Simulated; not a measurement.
# PdHg2Cl6, PBE: a self-consistent calculation at fixed positions

Program: an electronic-structure code (development build), plane waves with its own PAW datasets. The cell is a known structure type with other elements put in, then strained and with its atoms displaced. It was generated, and needn't be a real material.

## Input

Lengths are in Å, energies in eV and positions fractional. Keys for the starting density, mixing and convergence are left out.

```yaml
crystal:
  lattice:
    - [-0.047109, 4.684759, 4.671191]
    - [4.723911, -0.038552, 4.662633]
    - [4.764139, 4.716429, -0.07878]
  atoms:
    - { symbol: Pd, position: [0.985222, 0.98221, 0.019557] }
    - { symbol: Hg, position: [0.309698, 0.177352, 0.256322] }
    - { symbol: Hg, position: [0.765173, 0.739886, 0.75395] }
    - { symbol: Cl, position: [0.769985, 0.250225, 0.24489] }
    - { symbol: Cl, position: [0.242118, 0.770535, 0.255447] }
    - { symbol: Cl, position: [0.250244, 0.793813, 0.77047] }
    - { symbol: Cl, position: [0.748449, 0.288951, 0.745813] }
    - { symbol: Cl, position: [0.23836, 0.207156, 0.76782] }
    - { symbol: Cl, position: [0.725719, 0.83996, 0.234244] }
kpoints:
  mp_grid: { grid: [4, 4, 3], shift: [0.0, 0.5, 0.0] }
magnetization:
  spin_polarized: false
scf:
  occupations: { method: fermi_dirac, width: 0.0571 }
  lower_state_search: "off"
hamiltonian:
  pseudopotentials: { kind: paw }
  xc: pbe
basis:
  ecutwfc: 420
```

## Result

- Free energy: -41076.1940 eV per cell, -4564.0216 eV per atom (its zero depends on the PAW datasets)
- Energy extrapolated to zero smearing: -41076.1617 eV per cell
- Valence electrons: 100
- k-points at the start of the run: 24
- Spin: not polarised

Electrons near each atom are the smooth valence density's integral over a sphere (radii in Å: Pd 1.40, Hg 1.40, Cl 1.28). The spheres may overlap, only waves up to 11 Å⁻¹ are summed, and the values aren't ionic charges.

| Atom | Electrons |
|---|---|
| Pd 1 | 18.19 |
| Hg 2 | 18.33 |
| Hg 3 | 18.32 |
| Cl 4 | 6.16 |
| Cl 5 | 6.16 |
| Cl 6 | 6.33 |
| Cl 7 | 6.12 |
| Cl 8 | 6.24 |
| Cl 9 | 6.68 |

Long-wave Fourier components of the smooth valence density, as its integral over the cell times exp(-iG·r), in electrons:

| h k l | d, Å | Re | Im |
|---|---|---|---|
| 0 0 1 | 5.521 | 16.9 | -1.81 |
| 1 0 0 | 5.471 | 11.2 | 2.49 |
| 0 1 0 | 5.459 | 27.1 | 2.57 |
| 1 1 1 | 5.399 | 18.8 | 0.45 |
| 0 1 1 | 4.767 | -6.24 | -8.98 |
| 1 0 1 | 4.720 | -5.99 | 7.67 |
| 1 1 0 | 4.705 | -7.05 | -1.20 |
| 1 0 -1 | 3.380 | 30.6 | -3.36 |
| 0 1 -1 | 3.357 | 30.7 | 12.3 |
| 1 -1 0 | 3.357 | 26.2 | -12.9 |
| 1 1 2 | 3.351 | 31.9 | 1.65 |
| 1 2 1 | 3.318 | 31.7 | 10.2 |
| 2 1 1 | 3.308 | 30.0 | -6.19 |
| 0 1 2 | 2.886 | 3.55 | -1.74 |

This state isn't known to be the ground state.
